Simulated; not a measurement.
# F24Sb4Mn2, a composed functional: a self-consistent calculation at fixed positions

Program: an electronic-structure code (development build), plane waves with its own PAW datasets. The cell is a slab in vacuum. It was generated, and needn't be a real material.

## Input

Lengths are in Å, energies in eV and positions fractional. Keys for the starting density, mixing and convergence are left out.

```yaml
crystal:
  lattice:
    - [5.057043, 0.0, 0.0]
    - [-0.03682, -8.608122, 0.0]
    - [0.0, 0.0, 25.21973363]
  atoms:
    - { symbol: F, position: [0.292919, 0.672129, 0.4283255] }
    - { symbol: F, position: [0.769503, 0.82941, 0.60594553] }
    - { symbol: F, position: [0.104828, 0.448664, 0.33803772] }
    - { symbol: F, position: [0.583044, 0.588313, 0.52495695] }
    - { symbol: F, position: [0.270011, 0.969708, 0.4216946] }
    - { symbol: F, position: [0.785388, 0.125705, 0.61046246] }
    - { symbol: F, position: [0.118481, 0.157676, 0.34060882] }
    - { symbol: F, position: [0.591721, 0.331908, 0.52907018] }
    - { symbol: Sb, position: [0.426502, 0.823081, 0.37874613] }
    - { symbol: Sb, position: [0.90591, 0.993893, 0.56721887] }
    - { symbol: Sb, position: [0.933651, 0.281138, 0.38557231] }
    - { symbol: Sb, position: [0.479692, 0.473769, 0.5690027] }
    - { symbol: F, position: [0.550188, 0.943946, 0.34229019] }
    - { symbol: F, position: [0.097409, 0.108241, 0.52511458] }
    - { symbol: F, position: [0.782919, 0.169178, 0.4289963] }
    - { symbol: F, position: [0.30116, 0.339964, 0.61624304] }
    - { symbol: Mn, position: [0.964588, 0.632376, 0.47951882] }
    - { symbol: Mn, position: [0.459036, 0.790529, 0.66296234] }
    - { symbol: F, position: [0.53299, 0.646563, 0.34421063] }
    - { symbol: F, position: [0.038395, 0.813186, 0.5285754] }
    - { symbol: F, position: [0.842738, 0.453562, 0.42994207] }
    - { symbol: F, position: [0.349932, 0.649389, 0.61028294] }
    - { symbol: F, position: [0.117378, 0.801679, 0.33703766] }
    - { symbol: F, position: [0.633422, 0.9644, 0.52146286] }
    - { symbol: F, position: [0.270179, 0.292163, 0.42278136] }
    - { symbol: F, position: [0.745171, 0.496061, 0.61278573] }
    - { symbol: F, position: [0.761547, 0.796853, 0.42463875] }
    - { symbol: F, position: [0.207, 0.949431, 0.61085653] }
    - { symbol: F, position: [0.65876, 0.296555, 0.34599796] }
    - { symbol: F, position: [0.200237, 0.49224, 0.52272125] }
kpoints:
  mp_grid: { grid: [4, 2, 1], shift: [0.0, 0.5, 0.0] }
magnetization:
  spin_polarized: false
scf:
  occupations: { method: fermi_dirac }
  lower_state_search: "off"
hamiltonian:
  pseudopotentials: { kind: paw }
  xc: { exchange: r2scan, correlation: pbe }
efield:
  axis: 3
  dipole_correction: true
  amplitude: -0.096
basis:
  ecutwfc: 500
```

## Result

- Free energy: -53220.1088 eV per cell, -1774.0036 eV per atom (its zero depends on the PAW datasets)
- Energy extrapolated to zero smearing: -53219.8368 eV per cell
- Valence electrons: 258
- k-points at the start of the run: 4
- Spin: not polarised

Electrons near each atom are the smooth valence density's integral over a sphere (radii in Å: F 0.96, Sb 1.40, Mn 1.40). The spheres may overlap, only waves up to 11 Å⁻¹ are summed, and the values aren't ionic charges.

| Atom | Electrons |
|---|---|
| F 1 | 6.79 |
| F 2 | 6.85 |
| F 3 | 6.62 |
| F 4 | 7.12 |
| F 5 | 6.81 |
| F 6 | 6.93 |
| F 7 | 6.81 |
| F 8 | 6.95 |
| Sb 9 | 15.83 |
| Sb 10 | 15.42 |
| Sb 11 | 15.45 |
| Sb 12 | 16.59 |
| F 13 | 7.15 |
| F 14 | 6.86 |
| F 15 | 6.98 |
| F 16 | 6.79 |
| Mn 17 | 14.03 |
| Mn 18 | 14.13 |
| F 19 | 6.79 |
| F 20 | 6.82 |
| F 21 | 6.80 |
| F 22 | 6.85 |
| F 23 | 6.77 |
| F 24 | 6.82 |
| F 25 | 6.76 |
| F 26 | 6.90 |
| F 27 | 6.73 |
| F 28 | 6.81 |
| F 29 | 6.89 |
| F 30 | 6.88 |

Long-wave Fourier components of the smooth valence density, as the integral over the cell of the density times exp(-iG·r), in electrons:

| h k l | d, Å | Re | Im |
|---|---|---|---|
| 0 0 1 | 25.220 | -205 | -17.5 |
| 0 0 2 | 12.610 | 83.1 | 15.0 |
| 0 1 0 | 8.608 | -3.47 | 23.7 |
| 0 0 3 | 8.407 | 27.1 | 8.08 |
| 0 1 1 | 8.147 | -5.85 | -15.7 |
| 0 1 -1 | 8.147 | 17.5 | -17.7 |
| 0 1 2 | 7.109 | 1.76 | 1.84 |
| 0 1 -2 | 7.109 | -23.2 | 3.84 |
| 0 0 4 | 6.305 | -67.7 | -31.8 |
| 0 1 3 | 6.014 | 12.0 | 5.14 |
| 0 1 -3 | 6.014 | 16.0 | 3.80 |
| 0 1 4 | 5.087 | -23.3 | -0.63 |
| 0 1 -4 | 5.087 | -2.88 | 2.96 |
| 1 0 0 | 5.057 | -4.93 | 0.65 |

This state isn't known to be the ground state. Spin polarisation was switched off, and a magnetic state may lie much lower.
